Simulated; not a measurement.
# Ni2S2Tl, PBE0: a self-consistent calculation at fixed positions

Program: an electronic-structure code (development build), plane waves with its own PAW datasets. The cell is strained, with displaced atoms. It was generated, and needn't be a real material.

## Input

Lengths are in Å, energies in eV and positions fractional. Keys for the starting density, mixing and convergence are left out.

```yaml
crystal:
  lattice:
    - [0.035542, 3.785809, -0.020475]
    - [3.881974, 0.035542, -0.057134]
    - [2.05496, 1.945151, -6.465565]
  atoms:
    - { symbol: Ni, position: [0.745026, 0.209433, 0.497676] }
    - { symbol: Ni, position: [0.230021, 0.788985, 0.515859] }
    - { symbol: S, position: [0.301992, 0.330941, 0.335857] }
    - { symbol: S, position: [0.579731, 0.607191, 0.715567] }
    - { symbol: Tl, position: [0.050899, 0.042357, 0.948051] }
kpoints:
  mp_grid: { grid: [3, 3, 2], shift: [0, 0, 0] }
magnetization:
  spin_polarized: false
scf:
  occupations: { method: fermi_dirac }
hamiltonian:
  pseudopotentials: { kind: paw }
  xc: pbe0
basis:
  ecutwfc: 420
```

## Result

The hybrid ran on the mesh above. Its free energy and density were then corrected to a 5×5×3 mesh, by adding the change that a PBE run showed between the two meshes.

- Free energy: -24926.4414 eV per cell, -4985.2883 eV per atom (its zero depends on the PAW datasets)
- Valence electrons: 61
- k-points at the start of the run: 10
- Spin: not polarised

Electrons near each atom are the smooth valence density's integral over a sphere (radii in Å: Ni 1.38, S 1.32, Tl 1.40). The spheres may overlap, only waves up to 11 Å⁻¹ are summed, and the values aren't ionic charges.

| Atom | Electrons |
|---|---|
| Ni 1 | 18.07 |
| Ni 2 | 18.13 |
| S 3 | 5.65 |
| S 4 | 5.47 |
| Tl 5 | 11.16 |

Long-wave Fourier components of the smooth valence density, as its integral over the cell times exp(-iG·r), in electrons:

| h k l | d, Å | Re | Im |
|---|---|---|---|
| 0 0 1 | 6.424 | -26.7 | 5.52 |
| 0 1 1 | 3.745 | -3.95 | 0.73 |
| 0 1 0 | 3.684 | 11.0 | -2.97 |
| 1 0 1 | 3.641 | 5.37 | -0.59 |
| 1 0 0 | 3.621 | 5.11 | -4.02 |
| 0 0 2 | 3.212 | 29.7 | 3.47 |
| 0 1 2 | 2.919 | 20.7 | 1.12 |
| 1 0 2 | 2.851 | 9.05 | 2.37 |
| 0 1 -1 | 2.834 | 4.39 | -2.30 |
| 1 0 -1 | 2.822 | 6.15 | -1.96 |
| 1 1 1 | 2.735 | -15.2 | -0.85 |
| 1 -1 0 | 2.685 | -14.4 | -1.39 |
| 1 1 2 | 2.542 | 27.5 | -0.21 |
| 1 1 0 | 2.491 | 28.2 | -1.41 |

This state isn't known to be the ground state.
